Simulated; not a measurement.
# Cd3Br, r2SCAN: a self-consistent calculation at fixed positions

Program: an electronic-structure code (development build), plane waves with its own PAW datasets. The cell is a known structure type with other elements put in, then strained and with its atoms displaced. It was generated, and needn't be a real material.

## Input

Lengths are in Å, energies in eV and positions fractional. Keys for the starting density, mixing and convergence are left out.

```yaml
crystal:
  lattice:
    - [4.444942, 0.010705, 0.008112]
    - [0.010705, 4.45684, 0.00918]
    - [0.008112, 0.00918, 4.458594]
  atoms:
    - { symbol: Cd, position: [0.989778, 0.491929, 0.499703] }
    - { symbol: Cd, position: [0.50216, 0.991314, 0.499041] }
    - { symbol: Cd, position: [0.503927, 0.500482, 0.983926] }
    - { symbol: Br, position: [0.007333, 0.001706, 0.993856] }
kpoints:
  mp_grid: { grid: [4, 4, 4], shift: [0.5, 0.5, 0.0] }
magnetization:
  spin_polarized: false
scf:
  occupations: { method: fermi_dirac }
  lower_state_search: "off"
hamiltonian:
  pseudopotentials: { kind: paw }
  xc: r2scan
basis:
  ecutwfc: 500
```

## Result

- Free energy: -27597.0042 eV per cell, -6899.2510 eV per atom (its zero depends on the PAW datasets)
- Energy extrapolated to zero smearing: -27596.9741 eV per cell
- Valence electrons: 67
- k-points at the start of the run: 32
- Spin: not polarised

Electrons near each atom are the smooth valence density's integral over a sphere (radii in Å: Cd 1.40, Br 1.40). The spheres may overlap, only waves up to 11 Å⁻¹ are summed, and the values aren't ionic charges.

| Atom | Electrons |
|---|---|
| Cd 1 | 18.69 |
| Cd 2 | 18.69 |
| Cd 3 | 18.73 |
| Br 4 | 6.13 |

Long-wave Fourier components of the smooth valence density, as its integral over the cell times exp(-iG·r), in electrons:

| h k l | d, Å | Re | Im |
|---|---|---|---|
| 0 0 1 | 4.458 | -11.8 | 1.70 |
| 0 1 0 | 4.457 | -11.8 | 0.07 |
| 1 0 0 | 4.445 | -11.8 | 1.47 |
| 0 1 1 | 3.159 | -10.6 | -1.39 |
| 1 1 0 | 3.155 | -10.6 | -2.73 |
| 1 0 1 | 3.154 | -10.6 | -2.11 |
| 0 1 -1 | 3.146 | -10.6 | 1.29 |
| 1 0 -1 | 3.142 | -10.6 | 0.34 |
| 1 -1 0 | 3.140 | -10.6 | 0.34 |
| 1 1 1 | 2.582 | 38.0 | 2.80 |
| 1 1 -1 | 2.569 | 37.8 | 0.03 |
| 1 -1 -1 | 2.567 | 37.8 | -2.36 |
| 1 -1 1 | 2.567 | 37.9 | 0.40 |
| 0 0 2 | 2.229 | 32.4 | 2.36 |

This state isn't known to be the ground state.
